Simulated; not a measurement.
# Be2Re2, a composed functional: a self-consistent calculation at fixed positions

Program: an electronic-structure code (development build), plane waves with its own PAW datasets. The cell is a known structure type with other elements put in, at an estimated volume. It was generated, and needn't be a real material.

## Input

Lengths are in Å, energies in eV and positions fractional. Keys for the starting density, mixing and convergence are left out.

```yaml
crystal:
  lattice:
    - [1.50007182, 2.59819959, 0.0]
    - [-1.50007182, 2.59819959, 0.0]
    - [0.0, 0.0, 4.87220691]
  atoms:
    - { symbol: Be, position: [0.33333, 0.33334, 0.0] }
    - { symbol: Be, position: [0.66666, 0.66667, 0.5] }
    - { symbol: Re, position: [0.33333, 0.33334, 0.3773] }
    - { symbol: Re, position: [0.66666, 0.66667, 0.8773] }
kpoints:
  mp_grid: { grid: [4, 4, 2], shift: [0, 0, 0] }
magnetization:
  spin_polarized: false
scf:
  occupations: { method: fermi_dirac }
hamiltonian:
  pseudopotentials: { kind: paw }
  xc:
    exchange: pbe
    correlation: pbe
    exx: { coeff: 0.171, omega: 0.317 }
basis:
  ecutwfc: 420
```

## Result

The hybrid ran on the mesh above. Its free energy and density were then corrected to a 7×7×4 mesh, by adding the change that a PBE run showed between the two meshes.

- Free energy: -21909.0203 eV per cell, -5477.2551 eV per atom (its zero depends on the PAW datasets)
- Valence electrons: 34
- k-points at the start of the run: 8
- Spin: not polarised

Electrons near each atom are the smooth valence density's integral over a sphere (radii in Å: Be 1.31, Re 1.40). The spheres may overlap, only waves up to 11 Å⁻¹ are summed, and the values aren't ionic charges.

| Atom | Electrons |
|---|---|
| Be 1 | 6.43 |
| Be 2 | 6.43 |
| Re 3 | 14.67 |
| Re 4 | 14.67 |

Long-wave Fourier components of the smooth valence density, as its integral over the cell times exp(-iG·r), in electrons:

| h k l | d, Å | Re | Im |
|---|---|---|---|
| 0 1 0 | 2.598 | -7.54 | 0.00 |
| 1 0 0 | 2.598 | -7.54 | 0.00 |
| 1 1 0 | 2.598 | -7.54 | 0.00 |
| 0 0 2 | 2.436 | 1.34 | 12.7 |
| 0 1 1 | 2.293 | -7.00 | 6.56 |
| 0 1 -1 | 2.293 | 7.00 | 6.56 |
| 1 0 1 | 2.293 | -7.00 | 6.56 |
| 1 0 -1 | 2.293 | 7.00 | 6.56 |
| 1 1 1 | 2.293 | 7.00 | -6.56 |
| 1 1 -1 | 2.293 | -7.00 | -6.56 |
| 0 1 2 | 1.777 | -0.16 | -3.58 |
| 0 1 -2 | 1.777 | -0.16 | 3.58 |
| 1 0 2 | 1.777 | -0.16 | -3.58 |
| 1 0 -2 | 1.777 | -0.16 | 3.58 |

This state isn't known to be the ground state.
